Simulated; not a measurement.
# Mn2S6Rb2, r2SCAN: a self-consistent calculation at fixed positions

Program: an electronic-structure code (development build), plane waves with its own PAW datasets. The cell is a known structure type with other elements put in, at an estimated volume. It was generated, and needn't be a real material.

## Input

Lengths are in Å, energies in eV and positions fractional. Keys for the starting density, mixing and convergence are left out.

```yaml
crystal:
  lattice:
    - [3.477782, 6.023693, 0.0]
    - [-3.477782, 6.023693, 0.0]
    - [0.0, 0.0, 5.842305]
  atoms:
    - { symbol: Mn, position: [0.0, 0.0, 0.0] }
    - { symbol: Mn, position: [0.0, 0.0, 0.5] }
    - { symbol: S, position: [0.165, 0.165, 0.25] }
    - { symbol: S, position: [0.835, 0.33, 0.75] }
    - { symbol: S, position: [0.67, 0.165, 0.25] }
    - { symbol: S, position: [0.835, 0.835, 0.75] }
    - { symbol: S, position: [0.165, 0.67, 0.25] }
    - { symbol: S, position: [0.33, 0.835, 0.75] }
    - { symbol: Rb, position: [0.3333, 0.3334, 0.75] }
    - { symbol: Rb, position: [0.6666, 0.6667, 0.25] }
kpoints:
  mp_grid: { grid: [3, 3, 3], shift: [0.0, 0.0, 0.5] }
magnetization:
  spin_polarized: false
scf:
  occupations: { method: fermi_dirac }
  lower_state_search: "off"
hamiltonian:
  pseudopotentials: { kind: paw }
  xc: r2scan
basis:
  ecutwfc: 500
```

## Result

- Free energy: -19802.3642 eV per cell, -1980.2364 eV per atom (its zero depends on the PAW datasets)
- Energy extrapolated to zero smearing: -19802.1451 eV per cell
- Valence electrons: 84
- k-points at the start of the run: 8
- Spin: not polarised

Electrons near each atom are the smooth valence density's integral over a sphere (radii in Å: Mn 1.40, S 1.32, Rb 1.40). The spheres may overlap, only waves up to 11 Å⁻¹ are summed, and the values aren't ionic charges.

| Atom | Electrons |
|---|---|
| Mn 1 | 14.36 |
| Mn 2 | 14.36 |
| S 3 | 5.12 |
| S 4 | 5.12 |
| S 5 | 5.12 |
| S 6 | 5.12 |
| S 7 | 5.12 |
| S 8 | 5.12 |
| Rb 9 | 7.46 |
| Rb 10 | 7.46 |

Long-wave Fourier components of the smooth valence density, as its integral over the cell times exp(-iG·r), in electrons:

| h k l | d, Å | Re | Im |
|---|---|---|---|
| 0 1 0 | 6.024 | 25.0 | 0.00 |
| 1 0 0 | 6.024 | 25.0 | 0.00 |
| 1 1 0 | 6.024 | 25.0 | 0.00 |
| 0 1 1 | 4.194 | 3.39 | 0.00 |
| 0 1 -1 | 4.194 | -3.39 | 0.00 |
| 1 0 1 | 4.194 | 3.39 | 0.00 |
| 1 0 -1 | 4.194 | -3.39 | 0.00 |
| 1 1 1 | 4.194 | -3.39 | 0.00 |
| 1 1 -1 | 4.194 | 3.39 | 0.00 |
| 1 -1 0 | 3.478 | 25.5 | 0.01 |
| 1 2 0 | 3.478 | 25.5 | 0.00 |
| 2 1 0 | 3.478 | 25.5 | 0.00 |
| 0 2 0 | 3.012 | 8.68 | 0.00 |
| 2 0 0 | 3.012 | 8.68 | 0.00 |

This state isn't known to be the ground state.
